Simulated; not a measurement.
# Eu3S3, PBE: a self-consistent calculation at fixed positions

Program: an electronic-structure code (development build), plane waves with its own PAW datasets. The cell matches entry 1520921 of the Crystallography Open Database, at 0.994 times its volume per atom.

## Input

Lengths are in Å, energies in eV and positions fractional. Keys for the starting density, mixing and convergence are left out.

```yaml
crystal:
  lattice:
    - [0.0, 2.88590427, 14.78803274]
    - [2.87507658, 0.0, 14.78803274]
    - [2.87507658, 2.88590427, 0.0]
  atoms:
    - { symbol: Eu, position: [0.0, 0.0, 0.0] }
    - { symbol: Eu, position: [0.61009, 0.61409, 0.38591] }
    - { symbol: Eu, position: [0.38591, 0.38991, 0.61009] }
    - { symbol: S, position: [0.495, 0.505, 0.495] }
    - { symbol: S, position: [0.08951, 0.09131, 0.90869] }
    - { symbol: S, position: [0.90869, 0.91049, 0.08951] }
kpoints:
  mp_grid: { grid: [5, 5, 5], shift: [0.5, 0.5, 0.0] }
magnetization:
  spin_polarized: true
scf:
  occupations: { method: fermi_dirac }
hamiltonian:
  pseudopotentials: { kind: paw }
  xc: pbe
basis:
  ecutwfc: 420
```

## Result

- Free energy: -29016.6268 eV per cell, -4836.1045 eV per atom (its zero depends on the PAW datasets)
- Energy extrapolated to zero smearing: -29016.5343 eV per cell
- Valence electrons: 69
- k-points at the start of the run: 27
- Spin: collinear
- Total spin moment of the cell: about 20.9 μB

Electrons near each atom are the smooth valence density's integral over a sphere (radii in Å: Eu 1.40, S 1.32). The spheres may overlap, only waves up to 11 Å⁻¹ are summed, and the values aren't ionic charges. The spin moments are the program's own, from other spheres that don't overlap.

| Atom | Electrons | Spin moment, μB |
|---|---|---|
| Eu 1 | 14.85 | 6.51 |
| Eu 2 | 14.78 | 6.81 |
| Eu 3 | 14.78 | 6.81 |
| S 4 | 5.36 | -0.07 |
| S 5 | 5.39 | -0.06 |
| S 6 | 5.39 | -0.06 |

Long-wave Fourier components of the smooth valence density, as its integral over the cell times exp(-iG·r), in electrons:

| h k l | d, Å | Re | Im |
|---|---|---|---|
| 1 1 0 | 14.788 | 32.6 | 0.00 |
| 2 2 0 | 7.394 | -15.0 | 0.00 |
| 3 3 0 | 4.929 | -3.65 | 0.00 |
| 0 0 1 | 4.035 | -3.48 | -0.32 |
| 0 1 0 | 4.035 | -3.48 | 0.32 |
| 1 0 0 | 4.035 | -3.48 | -0.32 |
| 1 1 1 | 4.035 | -3.48 | -0.32 |
| 2 1 0 | 3.765 | 18.6 | 0.02 |
| 2 2 1 | 3.765 | 18.6 | 0.02 |
| 1 1 -1 | 3.765 | 18.6 | -0.02 |
| 1 2 0 | 3.765 | 18.6 | -0.02 |
| 4 4 0 | 3.697 | 32.3 | 0.00 |
| 3 3 1 | 3.355 | 21.2 | 0.11 |
| 3 2 0 | 3.355 | 21.2 | 0.11 |

This state isn't known to be the ground state.
